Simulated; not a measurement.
# Ti, a composed functional +U: a self-consistent calculation at fixed positions

Program: an electronic-structure code (development build), plane waves with its own PAW datasets. The cell is a known structure type with other elements put in, then strained and with its atoms displaced. It was generated, and needn't be a real material.

## Input

Lengths are in Å, energies in eV and positions fractional. Keys for the starting density, mixing and convergence are left out.

```yaml
crystal:
  lattice:
    - [-1.615605, 1.616927, 1.61424]
    - [1.615261, -1.615005, 1.611975]
    - [1.611339, 1.610739, -1.612318]
  atoms:
    - { symbol: Ti, position: [0.989073, 0.002554, 0.014707] }
kpoints:
  mp_grid: { grid: [8, 8, 8], shift: [0.5, 0.5, 0.5] }
magnetization:
  spin_polarized: false
scf:
  occupations: { method: gaussian, width: 0.0761 }
  lower_state_search: "off"
hamiltonian:
  pseudopotentials: { kind: paw }
  xc: { exchange: r2scan, correlation: pbe }
  hubbard:
    projectors: all-electron-ortho-atomic
    sites: [{ species: Ti, l: d, u_eff: 3.88 }]
basis:
  ecutwfc: 500
```

## Result

- Free energy: -2499.9862 eV per cell, -2499.9862 eV per atom (its zero depends on the PAW datasets)
- Energy extrapolated to zero smearing: -2499.9828 eV per cell
- Valence electrons: 12
- k-points at the start of the run: 256
- Spin: not polarised

Electrons near each atom are the smooth valence density's integral over a sphere (radii in Å: Ti 1.40). The spheres may overlap, only waves up to 11 Å⁻¹ are summed, and the values aren't ionic charges.

| Atom | Electrons |
|---|---|
| Ti 1 | 10.89 |

Eigenvalues of the Hubbard occupation matrices (for one spin):

- Ti 1 3d: 0.22 0.22 0.22 0.38 0.38

Long-wave Fourier components of the smooth valence density, as its integral over the cell times exp(-iG·r), in electrons:

| h k l | d, Å | Re | Im |
|---|---|---|---|
| 1 -1 0 | 2.285 | 5.50 | 0.47 |
| 1 0 0 | 2.283 | 5.50 | 0.38 |
| 1 0 -1 | 2.282 | 5.43 | 0.88 |
| 0 1 0 | 2.281 | 5.50 | -0.09 |
| 0 1 -1 | 2.280 | 5.49 | 0.42 |
| 0 0 1 | 2.279 | 5.48 | -0.51 |
| 1 -1 1 | 1.614 | 3.61 | -0.03 |
| 1 -1 -1 | 1.613 | 3.55 | 0.64 |
| 1 1 -1 | 1.613 | 3.57 | 0.52 |
| 2 -1 0 | 1.319 | 2.17 | 0.34 |
| 2 -1 -1 | 1.319 | 2.13 | 0.53 |
| 2 0 -1 | 1.318 | 2.13 | 0.50 |
| 1 -2 1 | 1.318 | 2.19 | 0.02 |
| 1 -2 0 | 1.318 | 2.18 | 0.22 |

This state isn't known to be the ground state.
